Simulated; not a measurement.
# Sr8, BLYP: a self-consistent calculation at fixed positions

Program: an electronic-structure code (development build), plane waves with its own PAW datasets. The system is an isolated atom, molecule or cluster in a periodic box.

## Input

Lengths are in Å, energies in eV and positions fractional. Keys for the starting density, mixing and convergence are left out.

```yaml
crystal:
  lattice:
    - [16.779426, 0.0, 0.0]
    - [0.0, 15.149938, 0.0]
    - [0.0, 0.0, 16.367596]
  atoms:
    - { symbol: Sr, position: [0.511647057, 0.491851802, 0.622901709] }
    - { symbol: Sr, position: [0.565311409, 0.270547288, 0.722093163] }
    - { symbol: Sr, position: [0.614793159, 0.500902484, 0.412072264] }
    - { symbol: Sr, position: [0.590571638, 0.674127196, 0.749579922] }
    - { symbol: Sr, position: [0.288265674, 0.51423245, 0.595289188] }
    - { symbol: Sr, position: [0.755726161, 0.696242367, 0.409384191] }
    - { symbol: Sr, position: [0.455442199, 0.534412522, 0.250420078] }
    - { symbol: Sr, position: [0.244273839, 0.729452712, 0.493060223] }
kpoints:
  mp_grid: { grid: [1, 1, 1], shift: [0.0, 0.0, 0.0] }
magnetization:
  spin_polarized: false
scf:
  occupations: { method: gaussian, width: 0.0505 }
  lower_state_search: "off"
hamiltonian:
  pseudopotentials: { kind: paw }
  xc: blyp
basis:
  ecutwfc: 420
```

## Result

- Free energy: -28445.2551 eV per cell, -3555.6569 eV per atom (its zero depends on the PAW datasets)
- Energy extrapolated to zero smearing: -28445.2419 eV per cell
- Valence electrons: 80
- k-points at the start of the run: 1
- Spin: not polarised

Electrons near each atom are the smooth valence density's integral over a sphere (radii in Å: Sr 1.40). The spheres may overlap, only waves up to 11 Å⁻¹ are summed, and the values aren't ionic charges.

| Atom | Electrons |
|---|---|
| Sr 1 | 7.97 |
| Sr 2 | 7.90 |
| Sr 3 | 7.94 |
| Sr 4 | 7.90 |
| Sr 5 | 7.93 |
| Sr 6 | 7.90 |
| Sr 7 | 7.90 |
| Sr 8 | 7.91 |

Long-wave Fourier components of the smooth valence density, as its integral over the cell times exp(-iG·r), in electrons:

| h k l | d, Å | Re | Im |
|---|---|---|---|
| 1 0 0 | 16.779 | -44.7 | 4.05 |
| 0 0 1 | 16.368 | -42.5 | 10.9 |
| 0 1 0 | 15.150 | -47.9 | 20.0 |
| 1 0 1 | 11.716 | 16.7 | -8.91 |
| 1 0 -1 | 11.716 | 14.2 | 14.0 |
| 1 1 0 | 11.245 | 32.6 | 0.40 |
| 1 -1 0 | 11.245 | 30.5 | -0.37 |
| 0 1 1 | 11.118 | 33.8 | -16.8 |
| 0 1 -1 | 11.118 | 18.3 | -13.7 |
| 1 1 1 | 9.268 | -24.2 | 1.16 |
| 1 1 -1 | 9.268 | -9.79 | -5.60 |
| 1 -1 1 | 9.268 | -11.8 | -1.35 |
| 1 -1 -1 | 9.268 | -10.2 | 4.96 |
| 2 0 0 | 8.390 | 1.72 | -15.4 |

This state isn't known to be the ground state.
